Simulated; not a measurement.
# CuCoP2O6, PBE: a self-consistent calculation at fixed positions

Program: an electronic-structure code (development build), plane waves with its own PAW datasets. The cell is a crystal's, with a point defect. It was generated, and needn't be a real material.

## Input

Lengths are in Å, energies in eV and positions fractional. Keys for the starting density, mixing and convergence are left out.

```yaml
crystal:
  lattice:
    - [1.57145, -4.072231, 0.056928]
    - [2.741795, 2.120176, 4.171996]
    - [-2.541688, -2.15917, 4.080627]
  atoms:
    - { symbol: Cu, position: [0.688873, 0.908072, 0.522065] }
    - { symbol: Co, position: [0.721803, 0.28044, 0.927181] }
    - { symbol: P, position: [0.332073, 0.394334, 0.396866] }
    - { symbol: P, position: [0.097335, 0.798485, 0.007331] }
    - { symbol: O, position: [0.060742, 0.240535, 0.570142] }
    - { symbol: O, position: [0.441956, 0.230292, 0.262303] }
    - { symbol: O, position: [0.575336, 0.543095, 0.559041] }
    - { symbol: O, position: [0.238165, 0.521943, 0.162918] }
    - { symbol: O, position: [0.455814, 0.01509, 0.806073] }
    - { symbol: O, position: [0.928867, 0.955378, 0.14894] }
kpoints:
  mp_grid: { grid: [4, 4, 4], shift: [0.5, 0.5, 0.5] }
magnetization:
  spin_polarized: false
scf:
  occupations: { method: fermi_dirac }
  lower_state_search: "off"
hamiltonian:
  pseudopotentials: { kind: paw }
  xc: pbe
basis:
  ecutwfc: 420
```

## Result

- Free energy: -16658.8272 eV per cell, -1665.8827 eV per atom (its zero depends on the PAW datasets)
- Energy extrapolated to zero smearing: -16658.7016 eV per cell
- Valence electrons: 82
- k-points at the start of the run: 32
- Spin: not polarised

Electrons near each atom are the smooth valence density's integral over a sphere (radii in Å: Cu 1.40, Co 1.39, P 1.39, O 0.95). The spheres may overlap, only waves up to 11 Å⁻¹ are summed, and the values aren't ionic charges.

| Atom | Electrons |
|---|---|
| Cu 1 | 18.93 |
| Co 2 | 16.49 |
| P 3 | 11.88 |
| P 4 | 6.96 |
| O 5 | 6.12 |
| O 6 | 6.21 |
| O 7 | 5.72 |
| O 8 | 6.00 |
| O 9 | 5.72 |
| O 10 | 5.99 |

Long-wave Fourier components of the smooth valence density, as its integral over the cell times exp(-iG·r), in electrons:

| h k l | d, Å | Re | Im |
|---|---|---|---|
| 0 1 0 | 5.188 | 10.8 | -12.0 |
| 0 0 1 | 4.994 | -5.27 | 1.93 |
| 1 0 0 | 4.151 | -12.2 | 19.4 |
| 0 1 1 | 4.123 | -4.35 | -7.73 |
| 1 0 1 | 3.701 | -4.23 | -8.68 |
| 1 -1 0 | 3.667 | -0.76 | 11.6 |
| 0 1 -1 | 3.233 | -9.81 | -16.4 |
| 1 -1 1 | 3.046 | -19.8 | -31.7 |
| 1 1 1 | 2.981 | 36.9 | 1.37 |
| 1 1 0 | 2.936 | 0.28 | 13.8 |
| 1 -1 -1 | 2.873 | -19.8 | -9.36 |
| 1 0 -1 | 2.849 | 16.8 | 0.32 |
| 0 2 0 | 2.594 | 0.64 | 15.1 |
| 0 2 1 | 2.566 | -11.3 | -8.85 |

This state isn't known to be the ground state.
